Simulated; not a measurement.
# Nb2O6Ba2, r2SCAN +U: a self-consistent calculation at fixed positions

Program: an electronic-structure code (development build), plane waves with its own PAW datasets. The cell is a known structure type with other elements put in, at an estimated volume. It was generated, and needn't be a real material.

## Input

Lengths are in Å, energies in eV and positions fractional. Keys for the starting density, mixing and convergence are left out.

```yaml
crystal:
  lattice:
    - [0.0, 4.14777281, 4.14777281]
    - [4.14777281, 0.0, 4.14777281]
    - [4.14777281, 4.14777281, 0.0]
  symmetry: { detect: false, time_reversal: true }
  atoms:
    - { symbol: Nb, position: [0.0, 0.0, 0.0], spin: 1.0 }
    - { symbol: Nb, position: [0.5, 0.5, 0.5], spin: 1.0 }
    - { symbol: O, position: [0.75, 0.25, 0.25] }
    - { symbol: O, position: [0.25, 0.75, 0.75] }
    - { symbol: O, position: [0.25, 0.75, 0.25] }
    - { symbol: O, position: [0.75, 0.25, 0.75] }
    - { symbol: O, position: [0.25, 0.25, 0.75] }
    - { symbol: O, position: [0.75, 0.75, 0.25] }
    - { symbol: Ba, position: [0.25, 0.25, 0.25] }
    - { symbol: Ba, position: [0.75, 0.75, 0.75] }
kpoints:
  mp_grid: { grid: [4, 4, 4], shift: [0.0, 0.0, 0.0] }
magnetization:
  spin_polarized: true
scf:
  occupations: { method: fermi_dirac }
hamiltonian:
  pseudopotentials: { kind: paw }
  xc: r2scan
  hubbard:
    projectors: all-electron-ortho-atomic
    sites: [{ species: Nb, l: d, u_eff: 2.98 }]
basis:
  ecutwfc: 500
```

## Result

- Free energy: -24476.9231 eV per cell, -2447.6923 eV per atom (its zero depends on the PAW datasets)
- Energy extrapolated to zero smearing: -24476.9066 eV per cell
- Valence electrons: 82
- k-points at the start of the run: 36
- Spin: collinear
- Total spin moment of the cell: about 2.0 μB

Electrons near each atom are the smooth valence density's integral over a sphere (radii in Å: Nb 1.40, O 0.95, Ba 1.40). The spheres may overlap, only waves up to 11 Å⁻¹ are summed, and the values aren't ionic charges. The spin moments are the program's own, from other spheres that don't overlap.

| Atom | Electrons | Spin moment, μB |
|---|---|---|
| Nb 1 | 11.59 | 0.55 |
| Nb 2 | 11.58 | 0.54 |
| O 3 | 5.77 | -0.01 |
| O 4 | 5.77 | -0.01 |
| O 5 | 5.77 | -0.02 |
| O 6 | 5.77 | -0.02 |
| O 7 | 5.77 | -0.01 |
| O 8 | 5.77 | -0.01 |
| Ba 9 | 7.37 | 0.01 |
| Ba 10 | 7.37 | 0.01 |

Long-wave Fourier components of the smooth valence density, as its integral over the cell times exp(-iG·r), in electrons:

| h k l | d, Å | Re | Im |
|---|---|---|---|
| 0 1 1 | 4.148 | 17.2 | 0.00 |
| 1 0 1 | 4.148 | 17.2 | 0.00 |
| 1 1 0 | 4.148 | 17.2 | 0.00 |
| 0 1 -1 | 2.933 | 10.5 | 0.00 |
| 1 0 -1 | 2.933 | 10.6 | 0.00 |
| 1 1 2 | 2.933 | 10.5 | 0.00 |
| 1 2 1 | 2.933 | 10.4 | 0.00 |
| 1 -1 0 | 2.933 | 10.5 | 0.00 |
| 2 1 1 | 2.933 | 10.5 | 0.00 |
| 0 1 2 | 2.501 | -0.10 | 0.00 |
| 1 0 2 | 2.501 | 0.09 | 0.00 |
| 1 1 -1 | 2.501 | -0.10 | 0.00 |
| 1 -1 1 | 2.501 | 0.10 | 0.00 |
| 1 -1 -1 | 2.501 | -0.10 | 0.00 |

This state isn't known to be the ground state.
